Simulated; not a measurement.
# LaS2, PBE: a self-consistent calculation at fixed positions

Program: an electronic-structure code (development build), plane waves with its own PAW datasets. The system is an isolated atom, molecule or cluster in a periodic box.

## Input

Lengths are in Å, energies in eV and positions fractional. Keys for the starting density, mixing and convergence are left out.

```yaml
crystal:
  lattice:
    - [10.627219, 0.0, 0.0]
    - [0.0, 10.051731, 0.0]
    - [0.0, 0.0, 9.545615]
  atoms:
    - { symbol: La, position: [0.499121601, 0.498784693, 0.498460343] }
    - { symbol: S, position: [0.669033645, 0.650084955, 0.368467824] }
    - { symbol: S, position: [0.330966355, 0.349915045, 0.631532176] }
kpoints:
  mp_grid: { grid: [1, 1, 1], shift: [0.0, 0.0, 0.0] }
magnetization:
  spin_polarized: false
scf:
  occupations: { method: gaussian, width: 0.1812 }
  lower_state_search: "off"
hamiltonian:
  pseudopotentials: { kind: paw }
  xc: pbe
basis:
  ecutwfc: 420
```

## Result

- Free energy: -8053.6883 eV per cell, -2684.5628 eV per atom (its zero depends on the PAW datasets)
- Energy extrapolated to zero smearing: -8053.6144 eV per cell
- Valence electrons: 23
- k-points at the start of the run: 1
- Spin: not polarised

Electrons near each atom are the smooth valence density's integral over a sphere (radii in Å: La 1.40, S 1.32). The spheres may overlap, only waves up to 11 Å⁻¹ are summed, and the values aren't ionic charges.

| Atom | Electrons |
|---|---|
| La 1 | 8.22 |
| S 2 | 5.09 |
| S 3 | 5.10 |

Long-wave Fourier components of the smooth valence density, as its integral over the cell times exp(-iG·r), in electrons:

| h k l | d, Å | Re | Im |
|---|---|---|---|
| 1 0 0 | 10.627 | -15.1 | -0.05 |
| 0 1 0 | 10.052 | -16.2 | -0.07 |
| 0 0 1 | 9.546 | -17.1 | -0.08 |
| 1 1 0 | 7.303 | 3.67 | 0.10 |
| 1 -1 0 | 7.303 | 19.5 | -0.02 |
| 1 0 1 | 7.101 | 19.1 | 0.13 |
| 1 0 -1 | 7.101 | 4.89 | -0.03 |
| 0 1 1 | 6.922 | 19.2 | 0.14 |
| 0 1 -1 | 6.922 | 6.15 | -0.01 |
| 1 1 1 | 5.800 | -11.7 | -0.17 |
| 1 1 -1 | 5.800 | 2.43 | -0.03 |
| 1 -1 1 | 5.800 | -15.5 | -0.06 |
| 1 -1 -1 | 5.800 | -13.8 | 0.09 |
| 2 0 0 | 5.314 | 2.35 | 0.08 |

This state isn't known to be the ground state.
